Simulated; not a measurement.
# Y2Fe4, a composed functional: a self-consistent calculation at fixed positions

Program: an electronic-structure code (development build), plane waves with its own PAW datasets. The cell is a known structure type with other elements put in, then strained and with its atoms displaced. It was generated, and needn't be a real material.

## Input

Lengths are in Å, energies in eV and positions fractional. Keys for the starting density, mixing and convergence are left out.

```yaml
crystal:
  lattice:
    - [0.08041, 3.539124, 3.766203]
    - [3.707476, 0.114386, 3.732228]
    - [3.776669, 3.574341, 0.045193]
  atoms:
    - { symbol: "Y", position: [0.015621, 0.013948, 0.97985] }
    - { symbol: "Y", position: [0.201258, 0.256796, 0.282549] }
    - { symbol: Fe, position: [0.655596, 0.542449, 0.676277] }
    - { symbol: Fe, position: [0.196676, 0.623505, 0.654737] }
    - { symbol: Fe, position: [0.604289, 0.619016, 0.074993] }
    - { symbol: Fe, position: [0.585732, 0.133404, 0.651374] }
kpoints:
  mp_grid: { grid: [4, 5, 4], shift: [0.5, 0.0, 0.5] }
magnetization:
  spin_polarized: false
scf:
  occupations: { method: gaussian, width: 0.1759 }
  lower_state_search: "off"
hamiltonian:
  pseudopotentials: { kind: paw }
  xc: { exchange: { b88: 0.5, pbe: 0.5 }, correlation: vwn5 }
basis:
  ecutwfc: 420
```

## Result

- Free energy: -25846.3081 eV per cell, -4307.7180 eV per atom (its zero depends on the PAW datasets)
- Energy extrapolated to zero smearing: -25846.2296 eV per cell
- Valence electrons: 86
- k-points at the start of the run: 40
- Spin: not polarised

Electrons near each atom are the smooth valence density's integral over a sphere (radii in Å: Y 1.40, Fe 1.40). The spheres may overlap, only waves up to 11 Å⁻¹ are summed, and the values aren't ionic charges.

| Atom | Electrons |
|---|---|
| Y 1 | 9.24 |
| Y 2 | 9.14 |
| Fe 3 | 16.15 |
| Fe 4 | 15.95 |
| Fe 5 | 15.91 |
| Fe 6 | 15.89 |

Long-wave Fourier components of the smooth valence density, as its integral over the cell times exp(-iG·r), in electrons:

| h k l | d, Å | Re | Im |
|---|---|---|---|
| 1 1 1 | 4.296 | -10.2 | -8.26 |
| 0 0 1 | 4.224 | -3.61 | 21.8 |
| 1 0 0 | 4.168 | -15.7 | 5.85 |
| 0 1 0 | 4.114 | -16.4 | 4.15 |
| 1 1 0 | 3.726 | 9.42 | -3.58 |
| 0 1 1 | 3.699 | -1.19 | 1.23 |
| 1 0 1 | 3.497 | -3.06 | -2.46 |
| 1 2 1 | 2.628 | 6.94 | -6.51 |
| 1 0 -1 | 2.622 | 7.79 | 11.5 |
| 1 1 2 | 2.595 | 8.96 | -13.7 |
| 2 1 1 | 2.578 | 11.7 | 20.9 |
| 0 1 -1 | 2.522 | 5.06 | 11.2 |
| 1 -1 0 | 2.490 | 6.94 | -2.76 |
| 2 2 1 | 2.256 | 9.11 | -21.1 |

This state isn't known to be the ground state.
